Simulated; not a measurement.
# Hg4Tb2, PBE with spin-orbit coupling: a self-consistent calculation at fixed positions

Program: an electronic-structure code (development build), plane waves with its own PAW datasets. The cell is a known structure type with other elements put in, at an estimated volume. It was generated, and needn't be a real material.

## Input

Lengths are in Å, energies in eV and positions fractional. Keys for the starting density, mixing and convergence are left out.

```yaml
crystal:
  lattice:
    - [4.80663181, 0.0, 0.0]
    - [-4.80663082, 8.32533783, 0.0]
    - [0.0, 0.0, 3.53713844]
  atoms:
    - { symbol: Hg, position: [0.3333, 0.33335, 0.45] }
    - { symbol: Hg, position: [0.3333, 0.83335, 0.45] }
    - { symbol: Hg, position: [0.6667, 0.16665, 0.55] }
    - { symbol: Hg, position: [0.6667, 0.66665, 0.55] }
    - { symbol: Tb, position: [0.0, 0.0, 0.0], spin: 6, spin_axis: [1.0, 0.0, 0.0] }
    - { symbol: Tb, position: [0.0, 0.5, 0.0], spin: 6, spin_axis: [1.0, 0.0, 0.0] }
kpoints:
  mp_grid: { grid: [4, 2, 5], shift: [0.0, 0.5, 0.5] }
magnetization:
  noncollinear: true
  spin_orbit: true
scf:
  occupations: { method: fermi_dirac }
hamiltonian:
  pseudopotentials: { kind: paw_fr }
  xc: pbe
basis:
  ecutwfc: 420
```

## Result

- Free energy: -75328.8675 eV per cell, -12554.8112 eV per atom (its zero depends on the PAW datasets)
- Energy extrapolated to zero smearing: -75328.6285 eV per cell
- Valence electrons: 118
- k-points at the start of the run: 20
- Spin: spinor wavefunctions
- Total spin moment of the cell: about (9.8, -6.0, 1.6) μB

Electrons near each atom are the smooth valence density's integral over a sphere (radii in Å: Hg 1.40, Tb 1.40). The spheres may overlap, only waves up to 11 Å⁻¹ are summed, and the values aren't ionic charges. The spin moments are the program's own, under a smooth weight round each atom that overlaps its neighbours', so an atom can show some of a neighbour's spin and they needn't add up to the total.

| Atom | Electrons | Spin moment (x, y, z), μB |
|---|---|---|
| Hg 1 | 18.73 | 0.00, 0.00, 0.00 |
| Hg 2 | 18.73 | 0.00, 0.00, 0.00 |
| Hg 3 | 18.73 | 0.00, 0.00, 0.00 |
| Hg 4 | 18.73 | 0.00, 0.00, 0.00 |
| Tb 5 | 16.71 | 4.63, -2.82, 0.77 |
| Tb 6 | 16.71 | 4.63, -2.82, 0.77 |

Long-wave Fourier components of the smooth valence density, as its integral over the cell times exp(-iG·r), in electrons:

| h k l | d, Å | Re | Im |
|---|---|---|---|
| 0 2 0 | 4.163 | -2.63 | 0.00 |
| 1 0 0 | 4.163 | -2.63 | 0.00 |
| 1 -2 0 | 4.163 | -2.66 | 0.00 |
| 0 0 1 | 3.537 | -27.9 | 0.00 |
| 0 2 1 | 2.695 | 54.7 | 0.00 |
| 0 2 -1 | 2.695 | 30.4 | 0.00 |
| 1 0 1 | 2.695 | 30.4 | 0.00 |
| 1 0 -1 | 2.695 | 54.7 | 0.00 |
| 1 -2 1 | 2.695 | 54.7 | 0.00 |
| 1 -2 -1 | 2.695 | 30.5 | 0.00 |
| 1 2 0 | 2.403 | 58.7 | 0.00 |
| 1 -4 0 | 2.403 | 58.7 | 0.00 |
| 2 -2 0 | 2.403 | 58.7 | 0.00 |
| 0 4 0 | 2.081 | -0.21 | 0.00 |

A later search on this cell and these settings reached a state 1.1 meV per atom lower, so the state above isn't the ground state. An open f shell has many self-consistent states, and a run often ends in a higher one.
